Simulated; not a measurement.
# Tl6Y2, HSE06: a self-consistent calculation at fixed positions

Program: an electronic-structure code (development build), plane waves with its own PAW datasets. The cell is strained, with displaced atoms. It was generated, and needn't be a real material.

## Input

Lengths are in Å, energies in eV and positions fractional. Keys for the starting density, mixing and convergence are left out.

```yaml
crystal:
  lattice:
    - [9.388966, -0.149819, -0.111454]
    - [-0.07491, 4.745511, 0.064496]
    - [-0.055727, 0.064496, 4.628211]
  atoms:
    - { symbol: Tl, position: [0.022969, 0.499948, 0.505345] }
    - { symbol: Tl, position: [0.500768, 0.432419, 0.547102] }
    - { symbol: Tl, position: [0.226377, 0.043089, 0.420911] }
    - { symbol: Tl, position: [0.72932, 0.892042, 0.468167] }
    - { symbol: Tl, position: [0.253032, 0.424055, 0.991101] }
    - { symbol: Tl, position: [0.727416, 0.445, 0.94452] }
    - { symbol: "Y", position: [0.972327, 0.00723, 0.980656] }
    - { symbol: "Y", position: [0.49867, 0.009143, 0.974502] }
kpoints:
  mp_grid: { grid: [1, 3, 3], shift: [0, 0, 0] }
magnetization:
  spin_polarized: false
scf:
  occupations: { method: fermi_dirac }
hamiltonian:
  pseudopotentials: { kind: paw }
  xc: hse06
basis:
  ecutwfc: 420
```

## Result

The hybrid ran on the mesh above. Its free energy and density were then corrected to a 2×4×4 mesh, by adding the change that a PBE run showed between the two meshes.

- Free energy: -76388.0560 eV per cell, -9548.5070 eV per atom (its zero depends on the PAW datasets)
- Valence electrons: 100
- k-points at the start of the run: 5
- Spin: not polarised

Electrons near each atom are the smooth valence density's integral over a sphere (radii in Å: Tl 1.40, Y 1.40). The spheres may overlap, only waves up to 11 Å⁻¹ are summed, and the values aren't ionic charges.

| Atom | Electrons |
|---|---|
| Tl 1 | 11.37 |
| Tl 2 | 11.47 |
| Tl 3 | 11.44 |
| Tl 4 | 11.39 |
| Tl 5 | 11.44 |
| Tl 6 | 11.45 |
| Y 7 | 8.78 |
| Y 8 | 8.89 |

Long-wave Fourier components of the smooth valence density, as its integral over the cell times exp(-iG·r), in electrons:

| h k l | d, Å | Re | Im |
|---|---|---|---|
| 1 0 0 | 9.383 | -2.00 | -0.10 |
| 0 1 0 | 4.742 | -4.20 | -9.21 |
| 2 0 0 | 4.692 | -3.93 | -7.86 |
| 0 0 1 | 4.626 | -3.15 | 2.60 |
| 1 -1 0 | 4.287 | 10.2 | -2.94 |
| 1 0 -1 | 4.188 | 3.38 | 4.44 |
| 1 1 0 | 4.180 | -8.26 | 3.75 |
| 1 0 1 | 4.111 | -6.94 | -2.61 |
| 2 -1 0 | 3.389 | -2.47 | 2.88 |
| 0 1 1 | 3.357 | 1.87 | -14.9 |
| 2 0 -1 | 3.333 | -3.66 | 0.34 |
| 2 1 0 | 3.284 | -2.26 | 1.80 |
| 0 1 -1 | 3.268 | -2.40 | 1.70 |
| 2 0 1 | 3.256 | -5.41 | 12.3 |

This state isn't known to be the ground state.
